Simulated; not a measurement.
# Zr2Ti2As2, a composed functional: a self-consistent calculation at fixed positions

Program: an electronic-structure code (development build), plane waves with its own PAW datasets. The cell is strained, with displaced atoms. It was generated, and needn't be a real material.

## Input

Lengths are in Å, energies in eV and positions fractional. Keys for the starting density, mixing and convergence are left out.

```yaml
crystal:
  lattice:
    - [-0.041338, 3.834442, 0.055872]
    - [3.664387, -0.041338, 0.041414]
    - [1.730713, 1.787528, -7.386689]
  atoms:
    - { symbol: Zr, position: [0.358683, 0.265392, 0.389977] }
    - { symbol: Zr, position: [0.781178, 0.681145, 0.605383] }
    - { symbol: Ti, position: [0.506269, 0.040421, 0.978118] }
    - { symbol: Ti, position: [0.960897, 0.455396, 0.045447] }
    - { symbol: As, position: [0.118217, 0.177331, 0.711581] }
    - { symbol: As, position: [0.829621, 0.850884, 0.235419] }
kpoints:
  mp_grid: { grid: [5, 5, 3], shift: [0.0, 0.5, 0.0] }
magnetization:
  spin_polarized: false
scf:
  occupations: { method: fermi_dirac, width: 0.0102 }
  lower_state_search: "off"
hamiltonian:
  pseudopotentials: { kind: paw }
  xc: { exchange: b88, correlation: pbe }
basis:
  ecutwfc: 420
```

## Result

- Free energy: -23142.1870 eV per cell, -3857.0312 eV per atom (its zero depends on the PAW datasets)
- Energy extrapolated to zero smearing: -23142.1854 eV per cell
- Valence electrons: 78
- k-points at the start of the run: 38
- Spin: not polarised

Electrons near each atom are the smooth valence density's integral over a sphere (radii in Å: Zr 1.40, Ti 1.40, As 1.40). The spheres may overlap, only waves up to 11 Å⁻¹ are summed, and the values aren't ionic charges.

| Atom | Electrons |
|---|---|
| Zr 1 | 10.31 |
| Zr 2 | 10.33 |
| Ti 3 | 11.07 |
| Ti 4 | 11.39 |
| As 5 | 14.65 |
| As 6 | 14.72 |

Long-wave Fourier components of the smooth valence density, as its integral over the cell times exp(-iG·r), in electrons:

| h k l | d, Å | Re | Im |
|---|---|---|---|
| 0 0 1 | 7.431 | 2.85 | -2.17 |
| 1 0 0 | 3.738 | 10.4 | 6.33 |
| 0 0 2 | 3.716 | -2.62 | -9.66 |
| 1 0 1 | 3.685 | 10.2 | 6.92 |
| 0 1 0 | 3.575 | 7.80 | -6.11 |
| 0 1 1 | 3.538 | 12.3 | -0.55 |
| 1 0 -1 | 3.076 | -9.33 | 0.90 |
| 1 0 2 | 2.989 | -3.37 | -15.4 |
| 0 1 -1 | 2.978 | -7.41 | -0.74 |
| 0 1 2 | 2.914 | -2.11 | 1.16 |
| 1 -1 0 | 2.678 | 13.3 | -2.45 |
| 1 1 1 | 2.619 | 13.9 | 1.17 |
| 1 -1 -1 | 2.523 | -17.6 | 2.35 |
| 1 -1 1 | 2.516 | -20.9 | 2.43 |

This state isn't known to be the ground state.
